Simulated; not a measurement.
# ErSe2Rb, PBE +U: a self-consistent calculation at fixed positions

Program: an electronic-structure code (development build), plane waves with its own PAW datasets. The cell is a known structure type with other elements put in, then strained and with its atoms displaced. It was generated, and needn't be a real material.

## Input

Lengths are in Å, energies in eV and positions fractional. Keys for the starting density, mixing and convergence are left out.

```yaml
crystal:
  lattice:
    - [4.119085, 0.032923, -0.032783]
    - [-2.03103, 3.431052, 0.020666]
    - [-0.080899, -2.289021, 7.707705]
  atoms:
    - { symbol: Er, position: [0.423945, 0.033202, 0.483444], spin: 3.0 }
    - { symbol: Se, position: [0.279116, 0.486639, 0.687308] }
    - { symbol: Se, position: [0.730044, 0.465598, 0.305971] }
    - { symbol: Rb, position: [0.05694, 0.032844, 0.003266] }
kpoints:
  mp_grid: { grid: [5, 5, 3], shift: [0.0, 0.0, 0.0] }
magnetization:
  spin_polarized: true
scf:
  occupations: { method: fermi_dirac }
hamiltonian:
  pseudopotentials: { kind: paw }
  xc: pbe
  hubbard:
    projectors: all-electron-ortho-atomic
    sites: [{ species: Er, l: f, u_eff: 6.81 }]
basis:
  ecutwfc: 420
```

## Result

- Free energy: -26297.2633 eV per cell, -6574.3158 eV per atom (its zero depends on the PAW datasets)
- Energy extrapolated to zero smearing: -26297.2633 eV per cell
- Valence electrons: 63
- k-points at the start of the run: 38
- Spin: collinear
- Total spin moment of the cell: about 3.0 μB

Electrons near each atom are the smooth valence density's integral over a sphere (radii in Å: Er 1.40, Se 1.40, Rb 1.40). The spheres may overlap, only waves up to 11 Å⁻¹ are summed, and the values aren't ionic charges. The spin moments are the program's own, from other spheres that don't overlap.

| Atom | Electrons | Spin moment, μB |
|---|---|---|
| Er 1 | 20.12 | 2.97 |
| Se 2 | 15.22 | -0.01 |
| Se 3 | 15.35 | -0.01 |
| Rb 4 | 7.50 | 0.00 |

Eigenvalues of the Hubbard occupation matrices (spin up; spin down):

- Er 1 4f: 1.00 1.00 1.00 1.00 1.00 1.00 1.00; 0.00 0.01 0.02 1.00 1.00 1.00 1.00

Long-wave Fourier components of the smooth valence density, as its integral over the cell times exp(-iG·r), in electrons:

| h k l | d, Å | Re | Im |
|---|---|---|---|
| 0 0 1 | 7.710 | -23.4 | -2.45 |
| 0 0 2 | 3.855 | 2.96 | 2.40 |
| 1 0 0 | 3.513 | -13.0 | -8.90 |
| 1 -1 0 | 3.478 | -5.12 | -11.1 |
| 1 0 -1 | 3.416 | -1.46 | 5.10 |
| 0 1 -1 | 3.408 | 0.07 | 5.18 |
| 1 -1 1 | 3.345 | -6.76 | 13.7 |
| 0 1 0 | 3.306 | -3.48 | -7.63 |
| 1 -1 -1 | 3.021 | 35.6 | 3.45 |
| 1 0 1 | 3.015 | 37.5 | 6.23 |
| 0 1 -2 | 2.958 | 31.9 | -4.79 |
| 1 0 -2 | 2.839 | 6.84 | -6.10 |
| 1 -1 2 | 2.776 | 7.72 | -13.2 |
| 0 1 1 | 2.768 | -3.71 | 1.70 |

This state isn't known to be the ground state. An open f shell has many self-consistent states, and a run often ends in a higher one.
